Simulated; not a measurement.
# O9Sr2CsTa3, a composed functional: a self-consistent calculation at fixed positions

Program: an electronic-structure code (development build), plane waves with its own PAW datasets. The cell is a crystal's, with a point defect. It was generated, and needn't be a real material.

## Input

Lengths are in Å, energies in eV and positions fractional. Keys for the starting density, mixing and convergence are left out.

```yaml
crystal:
  lattice:
    - [3.870735, -0.043456, -0.084607]
    - [-0.043456, 3.810854, -0.007594]
    - [-0.337125, -0.030261, 16.253932]
  atoms:
    - { symbol: O, position: [0.000381, 0.519688, 0.260776] }
    - { symbol: O, position: [0.488681, 0.980966, 0.250672] }
    - { symbol: O, position: [0.014579, 0.50067, 0.741131] }
    - { symbol: O, position: [0.499304, 0.975493, 0.741243] }
    - { symbol: Sr, position: [0.485988, 0.497727, 0.149641] }
    - { symbol: Sr, position: [0.488608, 0.511531, 0.8559] }
    - { symbol: O, position: [0.985128, 0.010554, 0.395377] }
    - { symbol: O, position: [0.957245, 0.00297, 0.598297] }
    - { symbol: Cs, position: [0.49239, 0.487126, 0.502761] }
    - { symbol: Ta, position: [0.983744, 0.984693, 0.28645] }
    - { symbol: Ta, position: [0.007405, 0.001588, 0.717005] }
    - { symbol: O, position: [0.977314, 0.026271, 0.130963] }
    - { symbol: O, position: [0.003563, 0.487509, 0.997009] }
    - { symbol: O, position: [0.489319, 0.008903, 0.997441] }
    - { symbol: Ta, position: [0.024524, 0.013026, 0.00261] }
kpoints:
  mp_grid: { grid: [5, 5, 2], shift: [0.5, 0.0, 0.0] }
magnetization:
  spin_polarized: false
scf:
  occupations: { method: fermi_dirac, width: 0.0144 }
  lower_state_search: "off"
hamiltonian:
  pseudopotentials: { kind: paw }
  xc: { exchange: pbe, correlation: lyp }
basis:
  ecutwfc: 420
```

## Result

- Free energy: -47645.0167 eV per cell, -3176.3344 eV per atom (its zero depends on the PAW datasets)
- Energy extrapolated to zero smearing: -47645.0157 eV per cell
- Valence electrons: 122
- k-points at the start of the run: 26
- Spin: not polarised

Electrons near each atom are the smooth valence density's integral over a sphere (radii in Å: O 0.95, Sr 1.40, Cs 1.40, Ta 1.40). The spheres may overlap, only waves up to 11 Å⁻¹ are summed, and the values aren't ionic charges.

| Atom | Electrons |
|---|---|
| O 1 | 5.89 |
| O 2 | 5.82 |
| O 3 | 5.85 |
| O 4 | 5.82 |
| Sr 5 | 8.09 |
| Sr 6 | 8.08 |
| O 7 | 5.74 |
| O 8 | 5.61 |
| Cs 9 | 6.70 |
| Ta 10 | 12.24 |
| Ta 11 | 11.89 |
| O 12 | 5.67 |
| O 13 | 5.89 |
| O 14 | 5.87 |
| Ta 15 | 12.21 |

Long-wave Fourier components of the smooth valence density, as its integral over the cell times exp(-iG·r), in electrons:

| h k l | d, Å | Re | Im |
|---|---|---|---|
| 0 0 1 | 16.243 | 15.4 | -4.56 |
| 0 0 2 | 8.121 | -15.0 | -5.72 |
| 0 0 3 | 5.414 | 15.5 | -2.32 |
| 0 0 4 | 4.061 | 30.2 | 1.06 |
| 1 0 0 | 3.867 | 23.3 | -0.70 |
| 0 1 0 | 3.810 | 23.4 | 0.11 |
| 1 0 -1 | 3.799 | -4.21 | 0.78 |
| 1 0 1 | 3.727 | -1.83 | -6.95 |
| 0 1 -1 | 3.713 | -2.56 | 2.55 |
| 0 1 1 | 3.706 | -2.37 | -5.08 |
| 1 0 -2 | 3.551 | -5.38 | 3.15 |
| 0 1 -2 | 3.455 | -2.89 | 0.87 |
| 0 1 2 | 3.443 | -5.70 | -9.39 |
| 1 0 2 | 3.435 | -3.52 | -4.29 |

This state isn't known to be the ground state.
